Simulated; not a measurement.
# Am2P2, PBE +U: a self-consistent calculation at fixed positions

Program: an electronic-structure code (development build), plane waves with its own PAW datasets. The cell is a known structure type with other elements put in, at an estimated volume. It was generated, and needn't be a real material.

## Input

Lengths are in Å, energies in eV and positions fractional. Keys for the starting density, mixing and convergence are left out.

```yaml
crystal:
  lattice:
    - [5.82951112, 2.91475556, 2.91475556]
    - [2.91475556, 5.82951112, 2.91475556]
    - [2.91475556, 2.91475556, 5.82951112]
  atoms:
    - { symbol: Am, position: [0.0, 0.0, 0.0], spin: 6.0 }
    - { symbol: Am, position: [0.5, 0.5, 0.5], spin: 6.0 }
    - { symbol: P, position: [0.25, 0.25, 0.25] }
    - { symbol: P, position: [0.75, 0.75, 0.75] }
kpoints:
  mp_grid: { grid: [5, 5, 5], shift: [0.5, 0.5, 0.5] }
magnetization:
  spin_polarized: true
scf:
  occupations: { method: fermi_dirac, width: 0.0171 }
hamiltonian:
  pseudopotentials: { kind: paw }
  xc: pbe
  hubbard:
    projectors: all-electron-ortho-atomic
    sites: [{ species: Am, l: f, u_eff: 7.48 }]
basis:
  ecutwfc: 420
```

## Result

- Free energy: -32743.8753 eV per cell, -8185.9688 eV per atom (its zero depends on the PAW datasets)
- Energy extrapolated to zero smearing: -32743.8752 eV per cell
- Valence electrons: 44
- k-points at the start of the run: 63 (the crystal's symmetry wasn't imposed)
- Spin: collinear
- Total spin moment of the cell: about 12.0 μB

Electrons near each atom are the smooth valence density's integral over a sphere (radii in Å: Am 1.40, P 1.39). The spheres may overlap, only waves up to 11 Å⁻¹ are summed, and the values aren't ionic charges. The spin moments are the program's own, from other spheres that don't overlap.

| Atom | Electrons | Spin moment, μB |
|---|---|---|
| Am 1 | 14.22 | 5.82 |
| Am 2 | 14.22 | 5.82 |
| P 3 | 4.63 | -0.15 |
| P 4 | 4.63 | -0.15 |

Long-wave Fourier components of the smooth valence density, as the integral over the cell of the density times exp(-iG·r), in electrons:

| h k l | d, Å | Re | Im |
|---|---|---|---|
| 0 1 1 | 3.366 | 14.6 | 0.00 |
| 2 2 2 | 3.366 | 14.6 | 0.00 |
| 1 0 1 | 3.366 | 14.6 | 0.00 |
| 1 1 0 | 3.366 | 14.6 | 0.00 |
| 1 1 2 | 2.915 | 20.0 | 0.00 |
| 1 2 1 | 2.915 | 20.0 | 0.00 |
| 2 1 1 | 2.915 | 20.0 | 0.00 |
| 0 1 -1 | 2.061 | 10.5 | 0.00 |
| 1 0 -1 | 2.061 | 10.6 | 0.00 |
| 1 -1 0 | 2.061 | 10.6 | 0.00 |
| 2 3 3 | 2.061 | 10.6 | 0.00 |
| 3 2 3 | 2.061 | 10.5 | 0.00 |
| 3 3 2 | 2.061 | 10.5 | 0.00 |
| 1 2 3 | 1.758 | 6.93 | 0.00 |

This state isn't known to be the ground state. An open f shell has many self-consistent states, and a run often ends in a higher one.
